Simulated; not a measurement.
# TeClBi, PBE: a self-consistent calculation at fixed positions

Program: an electronic-structure code (development build), plane waves with its own PAW datasets. The cell is a known structure type with other elements put in, then strained and with its atoms displaced. It was generated, and needn't be a real material.

## Input

Lengths are in Å, energies in eV and positions fractional. Keys for the starting density, mixing and convergence are left out.

```yaml
crystal:
  lattice:
    - [4.071114, 0.070276, -0.025894]
    - [-1.974696, 3.618198, 0.010187]
    - [-0.040724, -0.005013, 6.638779]
  atoms:
    - { symbol: Te, position: [0.652682, 0.336297, 0.420147] }
    - { symbol: Cl, position: [0.250645, 0.671881, 0.72687] }
    - { symbol: Bi, position: [0.977525, 0.976498, 0.980762] }
kpoints:
  mp_grid: { grid: [5, 5, 3], shift: [0.0, 0.0, 0.0] }
magnetization:
  spin_polarized: false
scf:
  occupations: { method: fermi_dirac }
  lower_state_search: "off"
hamiltonian:
  pseudopotentials: { kind: paw }
  xc: pbe
basis:
  ecutwfc: 420
```

## Result

- Free energy: -20455.1631 eV per cell, -6818.3877 eV per atom (its zero depends on the PAW datasets)
- Energy extrapolated to zero smearing: -20455.1181 eV per cell
- Valence electrons: 38
- k-points at the start of the run: 38
- Spin: not polarised

Electrons near each atom are the smooth valence density's integral over a sphere (radii in Å: Te 1.40, Cl 1.28, Bi 1.40). The spheres may overlap, only waves up to 11 Å⁻¹ are summed, and the values aren't ionic charges.

| Atom | Electrons |
|---|---|
| Te 1 | 13.86 |
| Cl 2 | 6.16 |
| Bi 3 | 12.57 |

Long-wave Fourier components of the smooth valence density, as the integral over the cell of the density times exp(-iG·r), in electrons:

| h k l | d, Å | Re | Im |
|---|---|---|---|
| 0 0 1 | 6.638 | -0.59 | 0.64 |
| 0 1 0 | 3.652 | 1.61 | -4.06 |
| 1 0 0 | 3.607 | 2.94 | 5.81 |
| 1 -1 0 | 3.505 | 1.11 | -7.70 |
| 0 0 2 | 3.319 | 10.0 | 9.57 |
| 0 1 -1 | 3.201 | 20.4 | 6.45 |
| 0 1 1 | 3.198 | 5.35 | 9.79 |
| 1 0 -1 | 3.185 | 5.61 | -9.02 |
| 1 0 1 | 3.154 | 20.3 | -1.68 |
| 1 -1 -1 | 3.112 | 17.9 | 7.72 |
| 1 -1 1 | 3.086 | 5.91 | 7.03 |
| 0 1 -2 | 2.458 | -0.98 | -3.26 |
| 1 0 -2 | 2.457 | 9.70 | 8.79 |
| 0 1 2 | 2.455 | 10.8 | -6.30 |

This state isn't known to be the ground state.
